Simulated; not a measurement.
# Cs3RbF8O2Te2, PBE: a self-consistent calculation at fixed positions

Program: an electronic-structure code (development build), plane waves with its own PAW datasets. The cell is a crystal's, with a point defect. It was generated, and needn't be a real material.

## Input

Lengths are in Å, energies in eV and positions fractional. Keys for the starting density, mixing and convergence are left out.

```yaml
crystal:
  lattice:
    - [6.760518, 0.019888, -0.136215]
    - [3.358513, -7.114708, -0.092633]
    - [0.145897, -0.024025, -7.100754]
  atoms:
    - { symbol: Cs, position: [0.56362, 0.870586, 0.75592] }
    - { symbol: Rb, position: [0.429944, 0.14137, 0.232905] }
    - { symbol: F, position: [0.101739, 0.218533, 0.954971] }
    - { symbol: F, position: [0.88625, 0.797773, 0.46081] }
    - { symbol: F, position: [0.346311, 0.777067, 0.052711] }
    - { symbol: F, position: [0.673329, 0.225285, 0.55923] }
    - { symbol: F, position: [0.891138, 0.782297, 0.049011] }
    - { symbol: F, position: [0.113277, 0.221518, 0.546276] }
    - { symbol: F, position: [0.668363, 0.221488, 0.936269] }
    - { symbol: F, position: [0.329822, 0.774523, 0.448105] }
    - { symbol: Cs, position: [0.230785, 0.51145, 0.73764] }
    - { symbol: Cs, position: [0.749706, 0.48696, 0.249382] }
    - { symbol: O, position: [0.787506, 0.445828, 0.74532] }
    - { symbol: O, position: [0.216947, 0.548644, 0.255145] }
    - { symbol: Te, position: [0.903418, 0.215897, 0.749835] }
    - { symbol: Te, position: [0.097757, 0.80194, 0.255893] }
kpoints:
  mp_grid: { grid: [3, 3, 3], shift: [0.0, 0.0, 0.0] }
magnetization:
  spin_polarized: false
scf:
  occupations: { method: fermi_dirac, width: 0.0968 }
  lower_state_search: "off"
hamiltonian:
  pseudopotentials: { kind: paw }
  xc: pbe
basis:
  ecutwfc: 420
```

## Result

- Free energy: -41849.5343 eV per cell, -2615.5959 eV per atom (its zero depends on the PAW datasets)
- Energy extrapolated to zero smearing: -41849.5343 eV per cell
- Valence electrons: 136
- k-points at the start of the run: 14
- Spin: not polarised

Electrons near each atom are the smooth valence density's integral over a sphere (radii in Å: Cs 1.40, Rb 1.40, F 0.96, O 0.95, Te 1.40). The spheres may overlap, only waves up to 11 Å⁻¹ are summed, and the values aren't ionic charges.

| Atom | Electrons |
|---|---|
| Cs 1 | 6.71 |
| Rb 2 | 7.44 |
| F 3 | 6.73 |
| F 4 | 6.72 |
| F 5 | 6.70 |
| F 6 | 6.71 |
| F 7 | 6.69 |
| F 8 | 6.74 |
| F 9 | 6.73 |
| F 10 | 6.70 |
| Cs 11 | 6.70 |
| Cs 12 | 6.70 |
| O 13 | 5.95 |
| O 14 | 5.72 |
| Te 15 | 15.29 |
| Te 16 | 14.55 |

Long-wave Fourier components of the smooth valence density, as its integral over the cell times exp(-iG·r), in electrons:

| h k l | d, Å | Re | Im |
|---|---|---|---|
| 0 1 0 | 7.124 | 2.11 | -1.53 |
| 0 0 1 | 7.096 | -0.50 | 0.56 |
| 1 0 0 | 6.119 | 20.1 | 0.12 |
| 1 1 0 | 6.090 | 18.2 | -1.05 |
| 0 1 1 | 5.045 | 34.5 | -1.93 |
| 0 1 -1 | 5.010 | -32.5 | 0.64 |
| 1 1 1 | 4.715 | 19.2 | -1.92 |
| 1 0 1 | 4.714 | -23.4 | 2.25 |
| 1 0 -1 | 4.559 | 20.0 | -0.65 |
| 1 1 -1 | 4.533 | -22.5 | -0.92 |
| 1 -1 0 | 3.897 | -20.3 | 0.26 |
| 1 2 0 | 3.874 | -21.7 | 2.64 |
| 0 2 0 | 3.562 | -46.4 | 2.59 |
| 0 0 2 | 3.548 | -9.64 | -1.21 |

This state isn't known to be the ground state.
